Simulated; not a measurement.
# V2Mg2O8Li2, revPBE +U: a self-consistent calculation at fixed positions

Program: an electronic-structure code (development build), plane waves with its own PAW datasets. The cell is a slab in vacuum. It was generated, and needn't be a real material.

## Input

Lengths are in Å, energies in eV and positions fractional. Keys for the starting density, mixing and convergence are left out.

```yaml
crystal:
  lattice:
    - [5.222866, 0.0, 0.0]
    - [0.003826, -6.24619, 0.0]
    - [0.0, 0.0, 13.408327]
  atoms:
    - { symbol: V, position: [0.537985, 0.754075, 0.269779], spin: 2.0 }
    - { symbol: V, position: [0.938002, 0.251012, 0.164911], spin: -2.0 }
    - { symbol: Mg, position: [0.439398, 0.984108, 0.037375] }
    - { symbol: Mg, position: [0.449832, 0.505503, 0.037584] }
    - { symbol: O, position: [0.577977, 0.743477, 0.130596] }
    - { symbol: O, position: [0.909187, 0.237564, 0.304253] }
    - { symbol: O, position: [0.609388, 0.233358, 0.126364] }
    - { symbol: O, position: [0.824793, 0.75083, 0.325722] }
    - { symbol: O, position: [0.112322, 0.456357, 0.129569] }
    - { symbol: O, position: [0.436977, 0.984932, 0.315044] }
    - { symbol: O, position: [0.387522, 0.505741, 0.313857] }
    - { symbol: O, position: [0.090947, 0.021439, 0.129192] }
    - { symbol: Li, position: [0.973797, 0.735583, 0.155607] }
    - { symbol: Li, position: [0.5412, 0.223728, 0.283596] }
kpoints:
  mp_grid: { grid: [4, 3, 1], shift: [0.0, 0.5, 0.0] }
magnetization:
  spin_polarized: true
scf:
  occupations: { method: fermi_dirac }
hamiltonian:
  pseudopotentials: { kind: paw }
  xc: revpbe
  hubbard:
    projectors: all-electron-ortho-atomic
    sites: [{ species: V, l: d, u_eff: 2.23 }]
basis:
  ecutwfc: 420
```

## Result

- Free energy: -14643.1722 eV per cell, -1045.9409 eV per atom (its zero depends on the PAW datasets)
- Energy extrapolated to zero smearing: -14643.1089 eV per cell
- Valence electrons: 100
- k-points at the start of the run: 7
- Spin: collinear
- Total spin moment of the cell: about 0.1 μB

Electrons near each atom are the smooth valence density's integral over a sphere (radii in Å: V 1.40, Mg 1.40, O 0.95, Li 1.40). The spheres may overlap, only waves up to 11 Å⁻¹ are summed, and the values aren't ionic charges. The spin moments are the program's own, from other spheres that don't overlap.

| Atom | Electrons | Spin moment, μB |
|---|---|---|
| V 1 | 14.37 | -0.13 |
| V 2 | 14.38 | -0.04 |
| Mg 3 | 8.95 | -0.03 |
| Mg 4 | 8.96 | -0.03 |
| O 5 | 5.73 | -0.03 |
| O 6 | 5.47 | 0.15 |
| O 7 | 5.70 | -0.02 |
| O 8 | 5.56 | 0.30 |
| O 9 | 5.80 | 0.00 |
| O 10 | 5.73 | 0.11 |
| O 11 | 5.49 | 0.45 |
| O 12 | 5.73 | 0.00 |
| Li 13 | 3.31 | 0.00 |
| Li 14 | 4.29 | 0.00 |

Long-wave Fourier components of the smooth valence density, as its integral over the cell times exp(-iG·r), in electrons:

| h k l | d, Å | Re | Im |
|---|---|---|---|
| 0 0 1 | 13.408 | 31.3 | -72.2 |
| 0 0 2 | 6.704 | -20.8 | -23.1 |
| 0 1 0 | 6.246 | 1.38 | -0.31 |
| 0 1 1 | 5.662 | 0.00 | -7.74 |
| 0 1 -1 | 5.662 | -0.24 | -5.29 |
| 1 0 0 | 5.223 | -18.8 | 3.51 |
| 1 0 1 | 4.867 | 0.36 | 2.91 |
| 1 0 -1 | 4.867 | -13.6 | -12.8 |
| 0 1 2 | 4.570 | -12.4 | -1.99 |
| 0 1 -2 | 4.570 | 10.9 | -2.62 |
| 0 0 3 | 4.469 | 8.44 | -7.31 |
| 1 0 2 | 4.120 | -7.67 | -18.1 |
| 1 0 -2 | 4.120 | -4.31 | -2.95 |
| 1 1 0 | 4.008 | -0.79 | -18.1 |

This state isn't known to be the ground state.
